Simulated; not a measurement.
# BaMg2Li2B2, r2SCAN: a self-consistent calculation at fixed positions

Program: an electronic-structure code (development build), plane waves with its own PAW datasets. The cell is a known structure type with other elements put in, then strained and with its atoms displaced. It was generated, and needn't be a real material.

## Input

Lengths are in Å, energies in eV and positions fractional. Keys for the starting density, mixing and convergence are left out.

```yaml
crystal:
  lattice:
    - [2.153745, 3.700279, 0.119951]
    - [-2.308472, 3.789611, 0.141263]
    - [-2.297322, 1.579054, 8.347469]
  atoms:
    - { symbol: Ba, position: [0.999577, 0.018284, 0.000291] }
    - { symbol: Mg, position: [0.849374, 0.279041, 0.592417] }
    - { symbol: Mg, position: [0.138332, 0.723351, 0.406694] }
    - { symbol: Li, position: [0.422822, 0.123472, 0.295545] }
    - { symbol: Li, position: [0.571885, 0.863109, 0.706282] }
    - { symbol: B, position: [0.755434, 0.504917, 0.266774] }
    - { symbol: B, position: [0.261758, 0.512291, 0.721225] }
kpoints:
  mp_grid: { grid: [5, 5, 2], shift: [0.5, 0.5, 0.5] }
magnetization:
  spin_polarized: false
scf:
  occupations: { method: fermi_dirac }
  lower_state_search: "off"
hamiltonian:
  pseudopotentials: { kind: paw }
  xc: r2scan
basis:
  ecutwfc: 500
```

## Result

- Free energy: -10537.9475 eV per cell, -1505.4211 eV per atom (its zero depends on the PAW datasets)
- Energy extrapolated to zero smearing: -10537.8604 eV per cell
- Valence electrons: 42
- k-points at the start of the run: 25
- Spin: not polarised

Electrons near each atom are the smooth valence density's integral over a sphere (radii in Å: Ba 1.40, Mg 1.40, Li 1.40, B 1.15). The spheres may overlap, only waves up to 11 Å⁻¹ are summed, and the values aren't ionic charges.

| Atom | Electrons |
|---|---|
| Ba 1 | 7.36 |
| Mg 2 | 8.95 |
| Mg 3 | 8.95 |
| Li 4 | 2.78 |
| Li 5 | 2.78 |
| B 6 | 2.29 |
| B 7 | 2.31 |

Long-wave Fourier components of the smooth valence density, as its integral over the cell times exp(-iG·r), in electrons:

| h k l | d, Å | Re | Im |
|---|---|---|---|
| 0 0 1 | 8.278 | -9.57 | -0.08 |
| 0 0 2 | 4.139 | 3.82 | -0.26 |
| 0 1 1 | 3.877 | 12.5 | -0.80 |
| 1 0 0 | 3.736 | 10.6 | 0.32 |
| 0 1 0 | 3.675 | 1.06 | -0.19 |
| 1 1 0 | 3.658 | 11.2 | -0.45 |
| 1 1 1 | 3.648 | 1.06 | -0.20 |
| 1 0 -1 | 3.573 | 2.56 | 0.38 |
| 0 1 2 | 3.367 | -7.91 | -0.40 |
| 1 0 1 | 3.260 | -7.51 | -0.64 |
| 1 1 -1 | 3.108 | -7.65 | -1.25 |
| 1 1 2 | 3.090 | 0.47 | -0.55 |
| 0 1 -1 | 3.005 | 0.06 | -0.27 |
| 1 0 -2 | 2.959 | -0.83 | -0.26 |

This state isn't known to be the ground state.
